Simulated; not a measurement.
# Te2Rh2, PBE +U: a self-consistent calculation at fixed positions

Program: an electronic-structure code (development build), plane waves with its own PAW datasets. The cell is strained, with displaced atoms. It was generated, and needn't be a real material.

## Input

Lengths are in Å, energies in eV and positions fractional. Keys for the starting density, mixing and convergence are left out.

```yaml
crystal:
  lattice:
    - [1.972561, 3.449276, 0.018895]
    - [-1.975315, 3.450866, 0.011802]
    - [0.010062, 0.025141, 5.569942]
  atoms:
    - { symbol: Te, position: [0.366235, 0.344045, 0.253596] }
    - { symbol: Te, position: [0.646495, 0.685366, 0.751829] }
    - { symbol: Rh, position: [0.981518, 0.024518, 0.003136], spin: 1, spin_axis: [-0.71606, 0.04479, -0.6966] }
    - { symbol: Rh, position: [0.998046, 0.001734, 0.48351], spin: 1, spin_axis: [0.70863, -0.69196, 0.13795] }
kpoints:
  mp_grid: { grid: [5, 5, 3], shift: [0.0, 0.5, 0.5] }
magnetization:
  noncollinear: true
  spin_orbit: false
scf:
  occupations: { method: fermi_dirac }
hamiltonian:
  pseudopotentials: { kind: paw }
  xc: pbe
  hubbard:
    projectors: all-electron-ortho-atomic
    sites: [{ species: Rh, l: d, u_eff: 2.24 }]
basis:
  ecutwfc: 420
```

## Result

- Free energy: -26763.8816 eV per cell, -6690.9704 eV per atom (its zero depends on the PAW datasets)
- Energy extrapolated to zero smearing: -26763.8352 eV per cell
- Valence electrons: 66
- k-points at the start of the run: 75
- Spin: spinor wavefunctions, with every site's spin moment under 0.01 μB

Electrons near each atom are the smooth valence density's integral over a sphere (radii in Å: Te 1.40, Rh 1.40). The spheres may overlap, only waves up to 11 Å⁻¹ are summed, and the values aren't ionic charges.

| Atom | Electrons |
|---|---|
| Te 1 | 14.31 |
| Te 2 | 14.21 |
| Rh 3 | 16.57 |
| Rh 4 | 16.58 |

Eigenvalues of the Hubbard occupation matrices (spin and orbital together):

- Rh 3 4d: 0.73 0.73 0.76 0.76 0.89 0.89 0.96 0.96 0.96 0.96
- Rh 4 4d: 0.74 0.74 0.75 0.75 0.89 0.89 0.96 0.96 0.96 0.96

Long-wave Fourier components of the smooth valence density, as its integral over the cell times exp(-iG·r), in electrons:

| h k l | d, Å | Re | Im |
|---|---|---|---|
| 0 0 1 | 5.570 | -0.07 | -1.82 |
| 1 1 0 | 3.450 | 16.2 | 0.60 |
| 0 1 0 | 3.428 | 13.8 | -1.04 |
| 1 0 0 | 3.425 | 10.5 | 2.08 |
| 1 1 1 | 2.945 | 16.9 | -4.28 |
| 1 0 1 | 2.928 | -14.0 | 0.59 |
| 1 1 -1 | 2.921 | -16.7 | 2.83 |
| 0 1 1 | 2.921 | -16.0 | -1.08 |
| 0 1 -1 | 2.918 | 16.0 | -1.42 |
| 1 0 -1 | 2.908 | 14.0 | 2.08 |
| 0 0 2 | 2.785 | 2.59 | 2.30 |
| 1 1 2 | 2.176 | 19.7 | 0.21 |
| 1 0 2 | 2.169 | 23.4 | 1.62 |
| 0 1 2 | 2.163 | 21.1 | -0.78 |

This state isn't known to be the ground state.
